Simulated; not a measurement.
# F2S2Ce2, r2SCAN +U: a self-consistent calculation at fixed positions

Program: an electronic-structure code (development build), plane waves with its own PAW datasets. The cell is a known structure type with other elements put in, at an estimated volume. It was generated, and needn't be a real material.

## Input

Lengths are in Å, energies in eV and positions fractional. Keys for the starting density, mixing and convergence are left out.

```yaml
crystal:
  lattice:
    - [3.84562481, 0.0, 0.0]
    - [0.0, 3.84562481, 0.0]
    - [0.0, 0.0, 6.96559843]
  atoms:
    - { symbol: F, position: [0.75, 0.25, 0.0] }
    - { symbol: F, position: [0.25, 0.75, 0.0] }
    - { symbol: S, position: [0.25, 0.25, 0.6448] }
    - { symbol: S, position: [0.75, 0.75, 0.3552] }
    - { symbol: Ce, position: [0.25, 0.25, 0.22861] }
    - { symbol: Ce, position: [0.75, 0.75, 0.77139] }
  symmetry: { detect: false, time_reversal: true }
kpoints:
  mp_grid: { grid: [5, 5, 3], shift: [0.5, 0.5, 0.0] }
magnetization:
  spin_polarized: true
scf:
  occupations: { method: fermi_dirac }
  lower_state_search: "off"
hamiltonian:
  pseudopotentials: { kind: paw }
  xc: r2scan
  hubbard:
    projectors: all-electron-ortho-atomic
    sites: [{ species: Ce, l: f, u_eff: 5.23 }]
basis:
  ecutwfc: 500
```

## Result

- Free energy: -16623.7396 eV per cell, -2770.6233 eV per atom (its zero depends on the PAW datasets)
- Energy extrapolated to zero smearing: -16623.7396 eV per cell
- Valence electrons: 50
- k-points at the start of the run: 38
- Spin: collinear
- Total spin moment of the cell: about 2.0 μB

Electrons near each atom are the smooth valence density's integral over a sphere (radii in Å: F 0.96, S 1.32, Ce 1.40). The spheres may overlap, only waves up to 11 Å⁻¹ are summed, and the values aren't ionic charges. The spin moments are the program's own, from other spheres that don't overlap.

| Atom | Electrons | Spin moment, μB |
|---|---|---|
| F 1 | 6.78 | 0.00 |
| F 2 | 6.78 | 0.00 |
| S 3 | 5.53 | -0.02 |
| S 4 | 5.53 | -0.02 |
| Ce 5 | 9.26 | 0.95 |
| Ce 6 | 9.26 | 0.95 |

Long-wave Fourier components of the smooth valence density, as its integral over the cell times exp(-iG·r), in electrons:

| h k l | d, Å | Re | Im |
|---|---|---|---|
| 0 0 1 | 6.966 | 9.51 | 0.00 |
| 0 0 2 | 3.483 | -1.00 | 0.00 |
| 0 1 1 | 3.367 | -5.63 | 0.00 |
| 0 1 -1 | 3.367 | 5.63 | 0.00 |
| 1 0 1 | 3.367 | -5.63 | 0.00 |
| 1 0 -1 | 3.367 | 5.63 | 0.00 |
| 1 1 0 | 2.719 | -1.76 | 0.00 |
| 1 -1 0 | 2.719 | 1.76 | 0.00 |
| 0 1 2 | 2.582 | -5.68 | 0.00 |
| 0 1 -2 | 2.582 | 5.68 | 0.00 |
| 1 0 2 | 2.582 | -5.68 | 0.00 |
| 1 0 -2 | 2.582 | 5.68 | 0.00 |
| 1 1 1 | 2.533 | 11.4 | 0.00 |
| 1 1 -1 | 2.533 | 11.4 | 0.00 |

This state isn't known to be the ground state. An open f shell has many self-consistent states, and a run often ends in a higher one.
